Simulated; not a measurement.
# Bi2PrBrAg4, PBE: a self-consistent calculation at fixed positions

Program: an electronic-structure code (development build), plane waves with its own PAW datasets. The cell is a known structure type with other elements put in, then strained and with its atoms displaced. It was generated, and needn't be a real material.

## Input

Lengths are in Å, energies in eV and positions fractional. Keys for the starting density, mixing and convergence are left out.

```yaml
crystal:
  lattice:
    - [4.426219, 0.106367, -0.107982]
    - [0.106367, 4.445949, -0.054565]
    - [-0.253151, -0.127922, 9.860201]
  atoms:
    - { symbol: Bi, position: [0.501534, 0.494726, 0.723861] }
    - { symbol: Bi, position: [0.501633, 0.499329, 0.273097] }
    - { symbol: Pr, position: [0.001946, 0.990048, 0.997152] }
    - { symbol: Br, position: [0.987435, 0.001441, 0.500533] }
    - { symbol: Ag, position: [0.494679, 0.993933, 0.840118] }
    - { symbol: Ag, position: [0.995659, 0.501942, 0.841284] }
    - { symbol: Ag, position: [0.496711, 0.99346, 0.158053] }
    - { symbol: Ag, position: [0.996597, 0.499192, 0.159882] }
kpoints:
  mp_grid: { grid: [4, 4, 2], shift: [0.0, 0.5, 0.0] }
magnetization:
  spin_polarized: false
scf:
  occupations: { method: fermi_dirac }
  lower_state_search: "off"
hamiltonian:
  pseudopotentials: { kind: paw }
  xc: pbe
basis:
  ecutwfc: 420
```

## Result

- Free energy: -64866.0573 eV per cell, -8108.2572 eV per atom (its zero depends on the PAW datasets)
- Energy extrapolated to zero smearing: -64865.8037 eV per cell
- Valence electrons: 126
- k-points at the start of the run: 16
- Spin: not polarised

Electrons near each atom are the smooth valence density's integral over a sphere (radii in Å: Bi 1.40, Pr 1.40, Br 1.40, Ag 1.40). The spheres may overlap, only waves up to 11 Å⁻¹ are summed, and the values aren't ionic charges.

| Atom | Electrons |
|---|---|
| Bi 1 | 13.18 |
| Bi 2 | 13.20 |
| Pr 3 | 10.85 |
| Br 4 | 5.97 |
| Ag 5 | 18.51 |
| Ag 6 | 18.52 |
| Ag 7 | 18.51 |
| Ag 8 | 18.51 |

Long-wave Fourier components of the smooth valence density, as its integral over the cell times exp(-iG·r), in electrons:

| h k l | d, Å | Re | Im |
|---|---|---|---|
| 0 0 1 | 9.849 | 40.3 | 0.23 |
| 0 0 2 | 4.925 | -34.1 | -0.18 |
| 0 1 0 | 4.441 | -8.45 | 1.43 |
| 1 0 0 | 4.418 | -8.41 | 0.40 |
| 1 0 -1 | 4.107 | 6.49 | -0.56 |
| 0 1 -1 | 4.085 | 6.51 | 0.96 |
| 0 1 1 | 4.013 | 6.60 | 1.63 |
| 1 0 1 | 3.959 | 6.46 | -0.47 |
| 1 0 -2 | 3.372 | 26.7 | -0.69 |
| 0 1 -2 | 3.337 | 26.9 | -0.12 |
| 0 0 3 | 3.283 | -42.4 | 0.44 |
| 0 1 2 | 3.260 | 25.7 | 0.50 |
| 1 0 2 | 3.211 | 25.4 | 0.76 |
| 1 1 0 | 3.208 | -26.4 | -1.62 |

This state isn't known to be the ground state.
